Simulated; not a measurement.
# SiSm2Ru2, a composed functional: a self-consistent calculation at fixed positions

Program: an electronic-structure code (development build), plane waves with its own PAW datasets. The system is an isolated atom, molecule or cluster in a periodic box.

## Input

Lengths are in Å, energies in eV and positions fractional. Keys for the starting density, mixing and convergence are left out.

```yaml
crystal:
  lattice:
    - [9.760189, 0.0, 0.0]
    - [0.0, 9.61287, 0.0]
    - [0.0, 0.0, 13.423641]
  atoms:
    - { symbol: Si, position: [0.369052755, 0.39936774, 0.359110342] }
    - { symbol: Sm, position: [0.501302006, 0.625291469, 0.268334385], spin: 5 }
    - { symbol: Ru, position: [0.630947245, 0.374708531, 0.350098198], spin: 2 }
    - { symbol: Sm, position: [0.507881525, 0.42998953, 0.538680611], spin: 5 }
    - { symbol: Ru, position: [0.384596055, 0.477383618, 0.731665615], spin: 2 }
kpoints:
  mp_grid: { grid: [1, 1, 1], shift: [0.0, 0.0, 0.0] }
magnetization:
  spin_polarized: true
scf:
  occupations: { method: cold, width: 0.0192 }
hamiltonian:
  pseudopotentials: { kind: paw }
  xc: { exchange: r2scan, correlation: pbesol }
basis:
  ecutwfc: 500
```

## Result

- Free energy: -28962.6742 eV per cell, -5792.5348 eV per atom (its zero depends on the PAW datasets)
- Energy extrapolated to zero smearing: -28962.6742 eV per cell
- Valence electrons: 68
- k-points at the start of the run: 1
- Spin: collinear
- Total spin moment of the cell: about 16.0 μB

Electrons near each atom are the smooth valence density's integral over a sphere (radii in Å: Si 1.40, Sm 1.40, Ru 1.40). The spheres may overlap, only waves up to 11 Å⁻¹ are summed, and the values aren't ionic charges. The spin moments are the program's own, from other spheres that don't overlap.

| Atom | Electrons | Spin moment, μB |
|---|---|---|
| Si 1 | 3.11 | 0.01 |
| Sm 2 | 13.79 | 5.79 |
| Ru 3 | 14.87 | 0.82 |
| Sm 4 | 13.75 | 5.51 |
| Ru 5 | 14.59 | 2.61 |

Long-wave Fourier components of the smooth valence density, as its integral over the cell times exp(-iG·r), in electrons:

| h k l | d, Å | Re | Im |
|---|---|---|---|
| 0 0 1 | 13.424 | -30.1 | -11.6 |
| 1 0 0 | 9.760 | -53.6 | -0.95 |
| 0 1 0 | 9.613 | -52.7 | -11.3 |
| 1 0 1 | 7.894 | 40.7 | 5.43 |
| 1 0 -1 | 7.894 | 7.64 | -13.9 |
| 0 1 1 | 7.816 | 26.4 | 15.4 |
| 0 1 -1 | 7.816 | 20.3 | 9.22 |
| 1 1 0 | 6.849 | 46.4 | 9.52 |
| 1 -1 0 | 6.849 | 36.8 | -2.97 |
| 0 0 2 | 6.712 | -20.3 | 10.8 |
| 1 1 1 | 6.101 | -41.6 | -15.6 |
| 1 1 -1 | 6.101 | -3.59 | 2.17 |
| 1 -1 1 | 6.101 | -23.8 | 15.0 |
| 1 -1 -1 | 6.101 | -7.48 | 8.97 |

A later search on this cell and these settings reached a state 61 meV per atom lower, so the state above isn't the ground state.
